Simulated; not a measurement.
# Mn2Tm2Ge2, PBE: a self-consistent calculation at fixed positions

Program: an electronic-structure code (development build), plane waves with its own PAW datasets. The cell is a known structure type with other elements put in, then strained and with its atoms displaced. It was generated, and needn't be a real material.

## Input

Lengths are in Å, energies in eV and positions fractional. Keys for the starting density, mixing and convergence are left out.

```yaml
crystal:
  lattice:
    - [4.360324, 0.033803, 0.037573]
    - [0.033803, 4.425824, -0.037212]
    - [0.062541, -0.06194, 7.133018]
  atoms:
    - { symbol: Mn, position: [0.743992, 0.219302, 0.494924], spin: 4.5 }
    - { symbol: Mn, position: [0.249023, 0.750483, 0.519776], spin: -4.5 }
    - { symbol: Tm, position: [0.277037, 0.235856, 0.161273], spin: 2.0 }
    - { symbol: Tm, position: [0.737128, 0.742519, 0.848494], spin: -2.0 }
    - { symbol: Ge, position: [0.24726, 0.266184, 0.713315] }
    - { symbol: Ge, position: [0.735635, 0.722342, 0.291257] }
kpoints:
  mp_grid: { grid: [4, 4, 3], shift: [0.5, 0.0, 0.5] }
magnetization:
  spin_polarized: true
scf:
  occupations: { method: gaussian, width: 0.0549 }
hamiltonian:
  pseudopotentials: { kind: paw }
  xc: pbe
basis:
  ecutwfc: 420
```

## Result

- Free energy: -42212.7979 eV per cell, -7035.4663 eV per atom (its zero depends on the PAW datasets)
- Energy extrapolated to zero smearing: -42212.7772 eV per cell
- Valence electrons: 104
- k-points at the start of the run: 24
- Spin: collinear
- Total spin moment of the cell: about 0.0 μB

Electrons near each atom are the smooth valence density's integral over a sphere (radii in Å: Mn 1.40, Tm 1.40, Ge 1.40). The spheres may overlap, only waves up to 11 Å⁻¹ are summed, and the values aren't ionic charges. The spin moments are the program's own, from other spheres that don't overlap.

| Atom | Electrons | Spin moment, μB |
|---|---|---|
| Mn 1 | 14.16 | 3.53 |
| Mn 2 | 14.16 | -3.49 |
| Tm 3 | 20.78 | 1.28 |
| Tm 4 | 20.79 | -1.28 |
| Ge 5 | 13.04 | 0.00 |
| Ge 6 | 13.02 | 0.00 |

Long-wave Fourier components of the smooth valence density, as its integral over the cell times exp(-iG·r), in electrons:

| h k l | d, Å | Re | Im |
|---|---|---|---|
| 0 0 1 | 7.131 | -10.6 | 0.65 |
| 0 1 0 | 4.425 | 0.00 | 0.18 |
| 1 0 0 | 4.359 | -5.92 | 0.16 |
| 0 1 -1 | 3.789 | 8.90 | 1.85 |
| 1 0 1 | 3.749 | -7.90 | 3.17 |
| 0 1 1 | 3.731 | -11.3 | -0.81 |
| 1 0 -1 | 3.691 | 4.23 | -1.89 |
| 0 0 2 | 3.566 | -9.73 | -0.72 |
| 1 1 0 | 3.130 | -30.6 | -0.04 |
| 1 -1 0 | 3.082 | 30.1 | -1.67 |
| 1 1 1 | 2.866 | -32.7 | -1.21 |
| 1 1 -1 | 2.866 | -31.8 | -3.54 |
| 1 -1 1 | 2.854 | 26.5 | -4.27 |
| 1 -1 -1 | 2.804 | 37.2 | -2.27 |

A later search on this cell and these settings reached a state 3.8 meV per atom lower, so the state above isn't the ground state. An open f shell has many self-consistent states, and a run often ends in a higher one.
